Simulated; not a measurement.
# Ni, PBEsol: a self-consistent calculation at fixed positions

Program: an electronic-structure code (development build), plane waves with its own PAW datasets. The system is an isolated atom, molecule or cluster in a periodic box.

## Input

Lengths are in Å, energies in eV and positions fractional. Keys for the starting density, mixing and convergence are left out.

```yaml
crystal:
  lattice:
    - [10.91779, 0.0, 0.0]
    - [0.0, 11.712532, 0.0]
    - [0.0, 0.0, 10.401999]
  atoms:
    - { symbol: Ni, position: [0.951647, 0.621723, 0.042785] }
kpoints:
  mp_grid: { grid: [1, 1, 1], shift: [0.0, 0.0, 0.0] }
magnetization:
  spin_polarized: false
scf:
  occupations: { method: fermi_dirac }
  lower_state_search: "off"
hamiltonian:
  pseudopotentials: { kind: paw }
  xc: pbesol
basis:
  ecutwfc: 420
```

## Result

- Free energy: -5799.2662 eV per cell, -5799.2662 eV per atom (its zero depends on the PAW datasets)
- Energy extrapolated to zero smearing: -5799.0322 eV per cell
- Valence electrons: 18
- k-points at the start of the run: 1
- Spin: not polarised

Electrons near each atom are the smooth valence density's integral over a sphere (radii in Å: Ni 1.38). The spheres may overlap, only waves up to 11 Å⁻¹ are summed, and the values aren't ionic charges.

| Atom | Electrons |
|---|---|
| Ni 1 | 16.82 |

Long-wave Fourier components of the smooth valence density, as its integral over the cell times exp(-iG·r), in electrons:

| h k l | d, Å | Re | Im |
|---|---|---|---|
| 0 1 0 | 11.713 | -12.7 | 12.2 |
| 1 0 0 | 10.918 | 16.7 | 5.24 |
| 0 0 1 | 10.402 | 16.8 | -4.64 |
| 1 1 0 | 7.986 | -15.3 | 7.62 |
| 1 -1 0 | 7.986 | -8.25 | -15.0 |
| 0 1 1 | 7.778 | -8.74 | 14.7 |
| 0 1 -1 | 7.778 | -15.0 | 8.13 |
| 1 0 1 | 7.531 | 17.0 | 0.60 |
| 1 0 -1 | 7.531 | 14.3 | 9.23 |
| 1 1 1 | 6.335 | -12.4 | 11.1 |
| 1 1 -1 | 6.335 | -16.4 | 3.19 |
| 1 -1 1 | 6.335 | -11.6 | -12.0 |
| 1 -1 -1 | 6.335 | -3.86 | -16.2 |
| 0 2 0 | 5.856 | 0.68 | -16.5 |

This state isn't known to be the ground state.
